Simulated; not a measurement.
# Pt4In2Sr4, PBE: a self-consistent calculation at fixed positions

Program: an electronic-structure code (development build), plane waves with its own PAW datasets. The cell is disordered. It was generated, and needn't be a real material.

## Input

Lengths are in Å, energies in eV and positions fractional. Keys for the starting density, mixing and convergence are left out.

```yaml
crystal:
  lattice:
    - [6.258166, 0.287737, 0.104279]
    - [1.71889, 6.014557, -0.600293]
    - [0.02824, 0.165456, 7.089841]
  atoms:
    - { symbol: Pt, position: [0.202757, 0.3123, 0.59753] }
    - { symbol: Pt, position: [0.033272, 0.169485, 0.004051] }
    - { symbol: Pt, position: [0.571784, 0.880645, 0.962906] }
    - { symbol: Pt, position: [0.117902, 0.022486, 0.339467] }
    - { symbol: In, position: [0.459876, 0.202537, 0.261133] }
    - { symbol: In, position: [0.753175, 0.986535, 0.539842] }
    - { symbol: Sr, position: [0.062956, 0.631197, 0.098191] }
    - { symbol: Sr, position: [0.222862, 0.803402, 0.69807] }
    - { symbol: Sr, position: [0.579882, 0.639098, 0.318015] }
    - { symbol: Sr, position: [0.564275, 0.344788, 0.871955] }
kpoints:
  mp_grid: { grid: [3, 3, 3], shift: [0.0, 0.5, 0.5] }
magnetization:
  spin_polarized: false
scf:
  occupations: { method: fermi_dirac }
  lower_state_search: "off"
hamiltonian:
  pseudopotentials: { kind: paw }
  xc: pbe
basis:
  ecutwfc: 420
```

## Result

- Free energy: -75466.0690 eV per cell, -7546.6069 eV per atom (its zero depends on the PAW datasets)
- Energy extrapolated to zero smearing: -75465.9880 eV per cell
- Valence electrons: 138
- k-points at the start of the run: 14
- Spin: not polarised

Electrons near each atom are the smooth valence density's integral over a sphere (radii in Å: Pt 1.40, In 1.40, Sr 1.40). The spheres may overlap, only waves up to 11 Å⁻¹ are summed, and the values aren't ionic charges.

| Atom | Electrons |
|---|---|
| Pt 1 | 16.83 |
| Pt 2 | 16.88 |
| Pt 3 | 16.89 |
| Pt 4 | 17.03 |
| In 5 | 11.63 |
| In 6 | 11.51 |
| Sr 7 | 8.12 |
| Sr 8 | 8.19 |
| Sr 9 | 8.15 |
| Sr 10 | 8.18 |

Long-wave Fourier components of the smooth valence density, as its integral over the cell times exp(-iG·r), in electrons:

| h k l | d, Å | Re | Im |
|---|---|---|---|
| 0 0 1 | 7.066 | 4.72 | -8.17 |
| 0 1 0 | 5.942 | 31.0 | -16.9 |
| 1 0 0 | 5.939 | 1.51 | -17.7 |
| 1 1 0 | 5.087 | -9.47 | -7.10 |
| 0 1 -1 | 4.746 | -0.36 | 12.3 |
| 1 0 1 | 4.655 | -5.34 | 9.10 |
| 1 0 -1 | 4.445 | -3.37 | 12.3 |
| 0 1 1 | 4.372 | -1.69 | -2.77 |
| 1 1 -1 | 4.190 | 5.14 | -8.45 |
| 1 1 1 | 4.069 | -8.74 | -16.2 |
| 1 -1 0 | 3.659 | 20.8 | 13.8 |
| 0 0 2 | 3.533 | 15.0 | 2.63 |
| 1 -1 1 | 3.361 | -29.8 | -4.16 |
| 0 1 -2 | 3.154 | 14.7 | -14.0 |

This state isn't known to be the ground state.
